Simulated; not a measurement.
# PbF2Br2, PBE: a self-consistent calculation at fixed positions

Program: an electronic-structure code (development build), plane waves with its own PAW datasets. The cell is a crystal's, with a point defect. It was generated, and needn't be a real material.

## Input

Lengths are in Å, energies in eV and positions fractional. Keys for the starting density, mixing and convergence are left out.

```yaml
crystal:
  lattice:
    - [4.227324, 0.041069, 0.045392]
    - [0.041069, 4.44204, -0.039196]
    - [0.082422, -0.071173, 7.594881]
  atoms:
    - { symbol: Pb, position: [0.498447, 0.000764, 0.813137] }
    - { symbol: F, position: [0.995016, 0.994699, 0.990735] }
    - { symbol: F, position: [0.503378, 0.508652, 0.99397] }
    - { symbol: Br, position: [0.983265, 0.488956, 0.652601] }
    - { symbol: Br, position: [0.492442, 0.015028, 0.357176] }
kpoints:
  mp_grid: { grid: [4, 4, 3], shift: [0.5, 0.5, 0.0] }
magnetization:
  spin_polarized: false
scf:
  occupations: { method: gaussian, width: 0.0557 }
hamiltonian:
  pseudopotentials: { kind: paw }
  xc: pbe
basis:
  ecutwfc: 420
```

## Result

- Free energy: -19087.6732 eV per cell, -3817.5346 eV per atom (its zero depends on the PAW datasets)
- Energy extrapolated to zero smearing: -19087.6582 eV per cell
- Valence electrons: 42
- k-points at the start of the run: 24
- Spin: not polarised

Electrons near each atom are the smooth valence density's integral over a sphere (radii in Å: Pb 1.40, F 0.96, Br 1.40). The spheres may overlap, only waves up to 11 Å⁻¹ are summed, and the values aren't ionic charges.

| Atom | Electrons |
|---|---|
| Pb 1 | 11.63 |
| F 2 | 6.57 |
| F 3 | 6.54 |
| Br 4 | 5.87 |
| Br 5 | 5.69 |

Long-wave Fourier components of the smooth valence density, as its integral over the cell times exp(-iG·r), in electrons:

| h k l | d, Å | Re | Im |
|---|---|---|---|
| 0 0 1 | 7.593 | 11.1 | 12.1 |
| 0 1 0 | 4.441 | 9.77 | -0.25 |
| 1 0 0 | 4.226 | -9.53 | 0.50 |
| 0 1 -1 | 3.865 | 3.28 | -1.28 |
| 0 1 1 | 3.803 | 3.14 | 3.10 |
| 0 0 2 | 3.796 | 3.54 | 7.57 |
| 1 0 1 | 3.727 | -3.54 | -1.84 |
| 1 0 -1 | 3.659 | -2.67 | 2.17 |
| 1 1 0 | 3.091 | -2.32 | -0.48 |
| 1 -1 0 | 3.032 | -2.12 | -0.44 |
| 0 1 -2 | 2.912 | -4.80 | -9.71 |
| 1 1 1 | 2.866 | 11.4 | -6.01 |
| 1 1 -1 | 2.860 | 10.4 | 6.22 |
| 0 1 2 | 2.860 | -4.64 | 10.7 |

This state isn't known to be the ground state.
